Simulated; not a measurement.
# Ti2Gd2Si2, r2SCAN: a self-consistent calculation at fixed positions

Program: an electronic-structure code (development build), plane waves with its own PAW datasets. The cell is strained, with displaced atoms. It was generated, and needn't be a real material.

## Input

Lengths are in Å, energies in eV and positions fractional. Keys for the starting density, mixing and convergence are left out.

```yaml
crystal:
  lattice:
    - [3.976373, 0.027573, -0.011706]
    - [0.027573, 4.04767, -0.051524]
    - [-0.022105, -0.097292, 7.550959]
  atoms:
    - { symbol: Ti, position: [0.719851, 0.283467, 0.996529] }
    - { symbol: Ti, position: [0.240094, 0.72654, 0.000734] }
    - { symbol: Gd, position: [0.272678, 0.251277, 0.65478] }
    - { symbol: Gd, position: [0.732986, 0.738115, 0.394677] }
    - { symbol: Si, position: [0.262054, 0.289957, 0.237089] }
    - { symbol: Si, position: [0.710192, 0.741013, 0.753069] }
kpoints:
  mp_grid: { grid: [5, 5, 3], shift: [0.5, 0.0, 0.0] }
magnetization:
  spin_polarized: true
scf:
  occupations: { method: fermi_dirac }
hamiltonian:
  pseudopotentials: { kind: paw }
  xc: r2scan
basis:
  ecutwfc: 500
```

## Result

- Free energy: -24982.5927 eV per cell, -4163.7655 eV per atom (its zero depends on the PAW datasets)
- Energy extrapolated to zero smearing: -24982.5395 eV per cell
- Valence electrons: 68
- k-points at the start of the run: 38
- Spin: collinear
- Total spin moment of the cell: about 13.6 μB

Electrons near each atom are the smooth valence density's integral over a sphere (radii in Å: Ti 1.40, Gd 1.40, Si 1.40). The spheres may overlap, only waves up to 11 Å⁻¹ are summed, and the values aren't ionic charges. The spin moments are the program's own, from other spheres that don't overlap.

| Atom | Electrons | Spin moment, μB |
|---|---|---|
| Ti 1 | 10.93 | -0.69 |
| Ti 2 | 10.92 | -0.66 |
| Gd 3 | 15.86 | 7.18 |
| Gd 4 | 15.79 | 7.18 |
| Si 5 | 3.47 | -0.03 |
| Si 6 | 3.64 | -0.04 |

Long-wave Fourier components of the smooth valence density, as its integral over the cell times exp(-iG·r), in electrons:

| h k l | d, Å | Re | Im |
|---|---|---|---|
| 0 0 1 | 7.549 | 0.34 | 3.64 |
| 0 1 0 | 4.046 | -4.98 | 0.12 |
| 1 0 0 | 3.976 | -5.04 | -0.16 |
| 0 0 2 | 3.775 | 11.8 | 0.50 |
| 0 1 -1 | 3.605 | -16.4 | -3.49 |
| 0 1 1 | 3.529 | 11.7 | -1.90 |
| 1 0 -1 | 3.526 | -12.6 | -1.96 |
| 1 0 1 | 3.510 | 14.3 | -3.87 |
| 1 1 0 | 2.856 | -7.71 | 1.02 |
| 1 -1 0 | 2.817 | 8.20 | -2.71 |
| 0 1 -2 | 2.796 | 15.8 | 6.61 |
| 1 0 -2 | 2.745 | 18.1 | 5.40 |
| 1 0 2 | 2.730 | -18.7 | 5.85 |
| 0 1 2 | 2.726 | -20.0 | 5.16 |

This state isn't known to be the ground state.
